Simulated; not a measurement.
# HO, r2SCAN: a self-consistent calculation at fixed positions

Program: an electronic-structure code (development build), plane waves with its own PAW datasets. The cell is a known structure type with other elements put in, at an estimated volume. It was generated, and needn't be a real material.

## Input

Lengths are in Å, energies in eV and positions fractional. Keys for the starting density, mixing and convergence are left out.

```yaml
crystal:
  lattice:
    - [0.0, 1.777484, 1.777484]
    - [1.777484, 0.0, 1.777484]
    - [1.777484, 1.777484, 0.0]
  atoms:
    - { symbol: H, position: [0.0, 0.0, 0.0] }
    - { symbol: O, position: [0.5, 0.5, 0.5] }
kpoints:
  mp_grid: { grid: [9, 9, 9], shift: [0.0, 0.0, 0.0] }
magnetization:
  spin_polarized: false
scf:
  occupations: { method: fermi_dirac }
  lower_state_search: "off"
hamiltonian:
  pseudopotentials: { kind: paw }
  xc: r2scan
basis:
  ecutwfc: 500
```

## Result

- Free energy: -579.3794 eV per cell, -289.6897 eV per atom (its zero depends on the PAW datasets)
- Energy extrapolated to zero smearing: -579.3543 eV per cell
- Valence electrons: 7
- k-points at the start of the run: 35
- Spin: not polarised

Electrons near each atom are the smooth valence density's integral over a sphere (radii in Å: H 0.66, O 0.95). The spheres may overlap, only waves up to 11 Å⁻¹ are summed, and the values aren't ionic charges.

| Atom | Electrons |
|---|---|
| H 1 | 0.37 |
| O 2 | 5.34 |

Long-wave Fourier components of the smooth valence density, as its integral over the cell times exp(-iG·r), in electrons:

| h k l | d, Å | Re | Im |
|---|---|---|---|
| 0 0 1 | 2.053 | -2.77 | 0.00 |
| 0 1 0 | 2.053 | -2.77 | 0.00 |
| 1 0 0 | 2.053 | -2.77 | 0.00 |
| 1 1 1 | 2.053 | -2.77 | 0.00 |
| 0 1 1 | 1.778 | 2.61 | 0.00 |
| 1 0 1 | 1.778 | 2.61 | 0.00 |
| 1 1 0 | 1.778 | 2.61 | 0.00 |
| 0 1 -1 | 1.257 | 1.19 | 0.00 |
| 1 0 -1 | 1.257 | 1.19 | 0.00 |
| 1 1 2 | 1.257 | 1.19 | 0.00 |
| 1 2 1 | 1.257 | 1.19 | 0.00 |
| 1 -1 0 | 1.257 | 1.19 | 0.00 |
| 2 1 1 | 1.257 | 1.19 | 0.00 |
| 0 1 2 | 1.072 | -0.63 | 0.00 |

This state isn't known to be the ground state.
